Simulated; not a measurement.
# Lu8, PBE: a self-consistent calculation at fixed positions

Program: an electronic-structure code (development build), plane waves with its own PAW datasets. The cell is strained, with displaced atoms. It was generated, and needn't be a real material.

## Input

Lengths are in Å, energies in eV and positions fractional. Keys for the starting density, mixing and convergence are left out.

```yaml
crystal:
  lattice:
    - [5.018181, 2.774913, -0.053564]
    - [-3.613676, 6.0144, -0.324174]
    - [0.086083, -0.247224, 5.486957]
  atoms:
    - { symbol: Lu, position: [0.166643, 0.244427, 0.267029] }
    - { symbol: Lu, position: [0.153448, 0.757794, 0.258345] }
    - { symbol: Lu, position: [0.665314, 0.995323, 0.267421] }
    - { symbol: Lu, position: [0.653524, 0.500893, 0.243408] }
    - { symbol: Lu, position: [0.337071, 0.512602, 0.749007] }
    - { symbol: Lu, position: [0.32407, 0.989661, 0.744041] }
    - { symbol: Lu, position: [0.82774, 0.249329, 0.77721] }
    - { symbol: Lu, position: [0.826554, 0.767252, 0.759447] }
kpoints:
  mp_grid: { grid: [3, 3, 4], shift: [0.5, 0.0, 0.0] }
magnetization:
  spin_polarized: false
scf:
  occupations: { method: fermi_dirac }
  lower_state_search: "off"
hamiltonian:
  pseudopotentials: { kind: paw }
  xc: pbe
basis:
  ecutwfc: 420
```

## Result

- Free energy: -117859.0002 eV per cell, -14732.3750 eV per atom (its zero depends on the PAW datasets)
- Energy extrapolated to zero smearing: -117858.8017 eV per cell
- Valence electrons: 200
- k-points at the start of the run: 19
- Spin: not polarised

Electrons near each atom are the smooth valence density's integral over a sphere (radii in Å: Lu 1.40). The spheres may overlap, only waves up to 11 Å⁻¹ are summed, and the values aren't ionic charges.

| Atom | Electrons |
|---|---|
| Lu 1 | 22.90 |
| Lu 2 | 22.93 |
| Lu 3 | 22.92 |
| Lu 4 | 22.92 |
| Lu 5 | 22.91 |
| Lu 6 | 22.94 |
| Lu 7 | 22.90 |
| Lu 8 | 22.94 |

Long-wave Fourier components of the smooth valence density, as its integral over the cell times exp(-iG·r), in electrons:

| h k l | d, Å | Re | Im |
|---|---|---|---|
| 0 1 0 | 6.989 | 4.55 | 3.99 |
| 1 0 0 | 5.730 | -0.98 | 0.40 |
| 0 0 1 | 5.468 | -0.92 | -0.07 |
| 0 1 -1 | 4.516 | -1.43 | -2.02 |
| 1 -1 0 | 4.514 | 3.68 | 1.15 |
| 1 1 0 | 4.352 | 5.80 | 0.01 |
| 0 1 1 | 4.124 | -5.89 | -0.57 |
| 1 0 -1 | 3.998 | 1.74 | 7.03 |
| 1 0 1 | 3.916 | 1.26 | 5.50 |
| 1 -1 1 | 3.559 | -5.16 | -4.42 |
| 1 1 -1 | 3.535 | 3.89 | -5.86 |
| 0 2 0 | 3.494 | 0.16 | 4.72 |
| 1 -1 -1 | 3.409 | 3.06 | 2.05 |
| 1 1 1 | 3.289 | 4.90 | 1.52 |

This state isn't known to be the ground state.
